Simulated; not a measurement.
# TiO4, a composed functional: a self-consistent calculation at fixed positions

Program: an electronic-structure code (development build), plane waves with its own PAW datasets. The system is an isolated atom, molecule or cluster in a periodic box.

## Input

Lengths are in Å, energies in eV and positions fractional. Keys for the starting density, mixing and convergence are left out.

```yaml
crystal:
  lattice:
    - [9.55051, 0.0, 0.0]
    - [0.0, 9.55051, 0.0]
    - [0.0, 0.0, 9.55051]
  atoms:
    - { symbol: Ti, position: [0.5, 0.5, 0.5], spin: 1 }
    - { symbol: O, position: [0.625661116, 0.625661116, 0.625661116] }
    - { symbol: O, position: [0.625661116, 0.374338884, 0.374338884] }
    - { symbol: O, position: [0.374338884, 0.625661116, 0.374338884] }
    - { symbol: O, position: [0.374338884, 0.374338884, 0.625661116] }
kpoints:
  mp_grid: { grid: [1, 1, 1], shift: [0, 0, 0] }
magnetization:
  spin_polarized: true
scf:
  occupations: { method: fermi_dirac }
hamiltonian:
  pseudopotentials: { kind: paw }
  xc: { exchange: pbe, correlation: pbe, exx: { coeff: 0.216 } }
basis:
  ecutwfc: 420
```

## Result

- Free energy: -4757.7491 eV per cell, -951.5498 eV per atom (its zero depends on the PAW datasets)
- Energy extrapolated to zero smearing: -4757.7491 eV per cell
- Valence electrons: 36
- k-points at the start of the run: 1
- Spin: collinear
- Total spin moment of the cell: about -4.0 μB

Electrons near each atom are the smooth valence density's integral over a sphere (radii in Å: Ti 1.40, O 0.95). The spheres may overlap, only waves up to 11 Å⁻¹ are summed, and the values aren't ionic charges. The spin moments are the program's own, from other spheres that don't overlap.

| Atom | Electrons | Spin moment, μB |
|---|---|---|
| Ti 1 | 10.71 | 0.33 |
| O 2 | 5.28 | -0.96 |
| O 3 | 5.28 | -0.96 |
| O 4 | 5.28 | -0.96 |
| O 5 | 5.28 | -0.96 |

Long-wave Fourier components of the smooth valence density, as its integral over the cell times exp(-iG·r), in electrons:

| h k l | d, Å | Re | Im |
|---|---|---|---|
| 0 0 1 | 9.550 | -27.4 | 0.00 |
| 0 1 0 | 9.550 | -27.4 | 0.00 |
| 1 0 0 | 9.550 | -27.4 | 0.00 |
| 0 1 1 | 6.753 | 21.4 | -0.03 |
| 0 1 -1 | 6.753 | 21.4 | 0.03 |
| 1 0 1 | 6.753 | 21.4 | 0.03 |
| 1 0 -1 | 6.753 | 21.4 | -0.03 |
| 1 1 0 | 6.753 | 21.4 | 0.00 |
| 1 -1 0 | 6.753 | 21.4 | 0.00 |
| 1 1 1 | 5.514 | -17.3 | -8.05 |
| 1 1 -1 | 5.514 | -17.3 | 8.05 |
| 1 -1 1 | 5.514 | -17.3 | 8.05 |
| 1 -1 -1 | 5.514 | -17.3 | -8.05 |
| 0 0 2 | 4.775 | 8.89 | 0.00 |

This state isn't known to be the ground state.
